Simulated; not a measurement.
# Sr2Ga2H2Si2Y3Tl3, PBE: a self-consistent calculation at fixed positions

Program: an electronic-structure code (development build), plane waves with its own PAW datasets. The cell is a stack of two films. It was generated, and needn't be a real material.

## Input

Lengths are in Å, energies in eV and positions fractional. Keys for the starting density, mixing and convergence are left out.

```yaml
crystal:
  lattice:
    - [4.052432, 0.002818, 0.098398]
    - [-0.003659, -5.238726, 0.108224]
    - [0.394233, -0.33398, 16.476623]
  atoms:
    - { symbol: Sr, position: [0.518333, 0.453783, 0.036754] }
    - { symbol: Sr, position: [0.028921, 0.454659, 0.272557] }
    - { symbol: Ga, position: [0.542521, 0.004919, 0.194034] }
    - { symbol: Ga, position: [0.012425, 0.004859, 0.42668] }
    - { symbol: H, position: [0.508648, 0.359203, 0.194877] }
    - { symbol: H, position: [0.019784, 0.36101, 0.42989] }
    - { symbol: Si, position: [0.034961, 0.908248, 0.117015] }
    - { symbol: Si, position: [0.511552, 0.910406, 0.355672] }
    - { symbol: "Y", position: [0.52225, 0.560238, 0.563825] }
    - { symbol: "Y", position: [0.538284, 0.051953, 0.727759] }
    - { symbol: "Y", position: [0.536213, 0.559211, 0.886739] }
    - { symbol: Tl, position: [0.041132, 0.035721, 0.56319] }
    - { symbol: Tl, position: [0.045095, 0.545316, 0.724958] }
    - { symbol: Tl, position: [0.034377, 0.046097, 0.887009] }
kpoints:
  mp_grid: { grid: [5, 4, 2], shift: [0.0, 0.5, 0.5] }
magnetization:
  spin_polarized: false
scf:
  occupations: { method: fermi_dirac }
  lower_state_search: "off"
hamiltonian:
  pseudopotentials: { kind: paw }
  xc: pbe
basis:
  ecutwfc: 420
```

## Result

- Free energy: -61835.6899 eV per cell, -4416.8350 eV per atom (its zero depends on the PAW datasets)
- Energy extrapolated to zero smearing: -61835.5485 eV per cell
- Valence electrons: 128
- k-points at the start of the run: 20
- Spin: not polarised

Electrons near each atom are the smooth valence density's integral over a sphere (radii in Å: Sr 1.40, Ga 1.40, H 0.66, Si 1.40, Y 1.40, Tl 1.40). The spheres may overlap, only waves up to 11 Å⁻¹ are summed, and the values aren't ionic charges.

| Atom | Electrons |
|---|---|
| Sr 1 | 8.15 |
| Sr 2 | 8.00 |
| Ga 3 | 12.11 |
| Ga 4 | 12.44 |
| H 5 | 0.65 |
| H 6 | 0.59 |
| Si 7 | 3.14 |
| Si 8 | 3.22 |
| Y 9 | 8.74 |
| Y 10 | 8.80 |
| Y 11 | 8.99 |
| Tl 12 | 11.54 |
| Tl 13 | 11.38 |
| Tl 14 | 11.33 |

Long-wave Fourier components of the smooth valence density, as its integral over the cell times exp(-iG·r), in electrons:

| h k l | d, Å | Re | Im |
|---|---|---|---|
| 0 0 1 | 16.452 | -6.35 | 10.9 |
| 0 0 2 | 8.226 | -5.48 | 0.01 |
| 0 0 3 | 5.484 | -12.0 | 9.23 |
| 0 1 0 | 5.235 | 14.6 | -2.26 |
| 0 1 1 | 5.049 | -13.9 | -10.9 |
| 0 1 -1 | 4.931 | -9.00 | 7.60 |
| 0 1 2 | 4.501 | 3.20 | 4.09 |
| 0 1 -2 | 4.337 | 2.14 | -3.68 |
| 0 0 4 | 4.113 | 1.20 | 10.3 |
| 1 0 0 | 4.049 | 6.05 | -1.40 |
| 1 0 1 | 3.976 | -15.6 | 8.05 |
| 1 0 -1 | 3.888 | -20.8 | -1.48 |
| 0 1 3 | 3.867 | -18.7 | -3.23 |
| 0 1 -3 | 3.712 | -20.4 | 1.94 |

This state isn't known to be the ground state.
